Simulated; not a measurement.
# N4B2Al6, PBE: a self-consistent calculation at fixed positions

Program: an electronic-structure code (development build), plane waves with its own PAW datasets. The cell is a known structure type with other elements put in, at an estimated volume. It was generated, and needn't be a real material.

## Input

Lengths are in Å, energies in eV and positions fractional. Keys for the starting density, mixing and convergence are left out.

```yaml
crystal:
  lattice:
    - [4.84202, 0.0, 0.0]
    - [0.0, 4.84202, 0.0]
    - [0.0, 0.0, 5.484043]
  atoms:
    - { symbol: "N", position: [0.2038, 0.2038, 0.0] }
    - { symbol: "N", position: [0.2962, 0.7038, 0.5] }
    - { symbol: "N", position: [0.7962, 0.7962, 0.0] }
    - { symbol: "N", position: [0.7038, 0.2962, 0.5] }
    - { symbol: B, position: [0.0, 0.0, 0.0] }
    - { symbol: B, position: [0.5, 0.5, 0.5] }
    - { symbol: Al, position: [0.0, 0.0, 0.5] }
    - { symbol: Al, position: [0.5, 0.5, 0.0] }
    - { symbol: Al, position: [0.0, 0.5, 0.25] }
    - { symbol: Al, position: [0.0, 0.5, 0.75] }
    - { symbol: Al, position: [0.5, 0.0, 0.25] }
    - { symbol: Al, position: [0.5, 0.0, 0.75] }
kpoints:
  mp_grid: { grid: [4, 4, 4], shift: [0.0, 0.0, 0.0] }
magnetization:
  spin_polarized: false
scf:
  occupations: { method: cold, width: 0.0169 }
  lower_state_search: "off"
hamiltonian:
  pseudopotentials: { kind: paw }
  xc: pbe
basis:
  ecutwfc: 420
```

## Result

- Free energy: -5066.7460 eV per cell, -422.2288 eV per atom (its zero depends on the PAW datasets)
- Energy extrapolated to zero smearing: -5066.7458 eV per cell
- Valence electrons: 44
- k-points at the start of the run: 18
- Spin: not polarised

Electrons near each atom are the smooth valence density's integral over a sphere (radii in Å: N 1.02, B 1.15, Al 1.40). The spheres may overlap, only waves up to 11 Å⁻¹ are summed, and the values aren't ionic charges.

| Atom | Electrons |
|---|---|
| N 1 | 5.17 |
| N 2 | 5.17 |
| N 3 | 5.17 |
| N 4 | 5.17 |
| B 5 | 4.11 |
| B 6 | 4.11 |
| Al 7 | 2.62 |
| Al 8 | 2.62 |
| Al 9 | 2.30 |
| Al 10 | 2.30 |
| Al 11 | 2.30 |
| Al 12 | 2.30 |

Long-wave Fourier components of the smooth valence density, as its integral over the cell times exp(-iG·r), in electrons:

| h k l | d, Å | Re | Im |
|---|---|---|---|
| 0 1 1 | 3.630 | 5.71 | 0.00 |
| 0 1 -1 | 3.630 | 5.71 | 0.00 |
| 1 0 1 | 3.630 | 5.71 | 0.00 |
| 1 0 -1 | 3.630 | 5.71 | 0.00 |
| 1 1 0 | 3.424 | 3.10 | 0.00 |
| 1 -1 0 | 3.424 | 3.10 | 0.00 |
| 1 1 1 | 2.904 | -11.9 | 0.00 |
| 1 1 -1 | 2.904 | -11.9 | 0.00 |
| 1 -1 1 | 2.904 | 11.9 | 0.00 |
| 1 -1 -1 | 2.904 | 11.9 | 0.00 |
| 0 0 2 | 2.742 | 14.3 | 0.00 |
| 0 2 0 | 2.421 | -7.34 | 0.00 |
| 2 0 0 | 2.421 | -7.34 | 0.00 |
| 1 2 0 | 2.165 | -5.17 | 0.00 |

This state isn't known to be the ground state.
